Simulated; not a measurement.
# CsIO3, a composed functional: a self-consistent calculation at fixed positions

Program: an electronic-structure code (development build), plane waves with its own PAW datasets. The cell matches entry 1010900 of the Crystallography Open Database, at 1.007 times its volume per atom.

## Input

Lengths are in Å, energies in eV and positions fractional. Keys for the starting density, mixing and convergence are left out.

```yaml
crystal:
  lattice:
    - [4.672429, 0.0, 0.0]
    - [0.0, 4.672429, 0.0]
    - [0.0, 0.0, 4.672429]
  atoms:
    - { symbol: Cs, position: [0.0, 0.0, 0.0] }
    - { symbol: I, position: [0.5, 0.5, 0.5] }
    - { symbol: O, position: [0.0, 0.0, 0.5] }
    - { symbol: O, position: [0.5, 0.0, 0.0] }
    - { symbol: O, position: [0.0, 0.5, 0.0] }
kpoints:
  mp_grid: { grid: [4, 4, 4], shift: [0.5, 0.5, 0.5] }
magnetization:
  spin_polarized: false
scf:
  occupations: { method: fermi_dirac }
  lower_state_search: "off"
hamiltonian:
  pseudopotentials: { kind: paw }
  xc:
    exchange: { pbe: { weight: 1.0, kappa: 1.293, mu: 0.1912 } }
    correlation: lyp
basis:
  ecutwfc: 420
```

## Result

- Free energy: -14821.4303 eV per cell, -2964.2861 eV per atom (its zero depends on the PAW datasets)
- Energy extrapolated to zero smearing: -14821.3183 eV per cell
- Valence electrons: 44
- k-points at the start of the run: 4
- Spin: not polarised

Electrons near each atom are the smooth valence density's integral over a sphere (radii in Å: Cs 1.40, I 1.40, O 0.95). The spheres may overlap, only waves up to 11 Å⁻¹ are summed, and the values aren't ionic charges.

| Atom | Electrons |
|---|---|
| Cs 1 | 6.72 |
| I 2 | 14.73 |
| O 3 | 5.37 |
| O 4 | 5.37 |
| O 5 | 5.37 |

Long-wave Fourier components of the smooth valence density, as its integral over the cell times exp(-iG·r), in electrons:

| h k l | d, Å | Re | Im |
|---|---|---|---|
| 0 0 1 | 4.672 | -2.51 | 0.00 |
| 0 1 0 | 4.672 | -2.51 | 0.00 |
| 1 0 0 | 4.672 | -2.51 | 0.00 |
| 0 1 1 | 3.304 | 9.52 | 0.00 |
| 0 1 -1 | 3.304 | 9.52 | 0.00 |
| 1 0 1 | 3.304 | 9.52 | 0.00 |
| 1 0 -1 | 3.304 | 9.52 | 0.00 |
| 1 1 0 | 3.304 | 9.52 | 0.00 |
| 1 -1 0 | 3.304 | 9.52 | 0.00 |
| 1 1 1 | 2.698 | -19.0 | 0.00 |
| 1 1 -1 | 2.698 | -19.0 | 0.00 |
| 1 -1 1 | 2.698 | -19.0 | 0.00 |
| 1 -1 -1 | 2.698 | -19.0 | 0.00 |
| 0 0 2 | 2.336 | 19.9 | 0.00 |

This state isn't known to be the ground state.
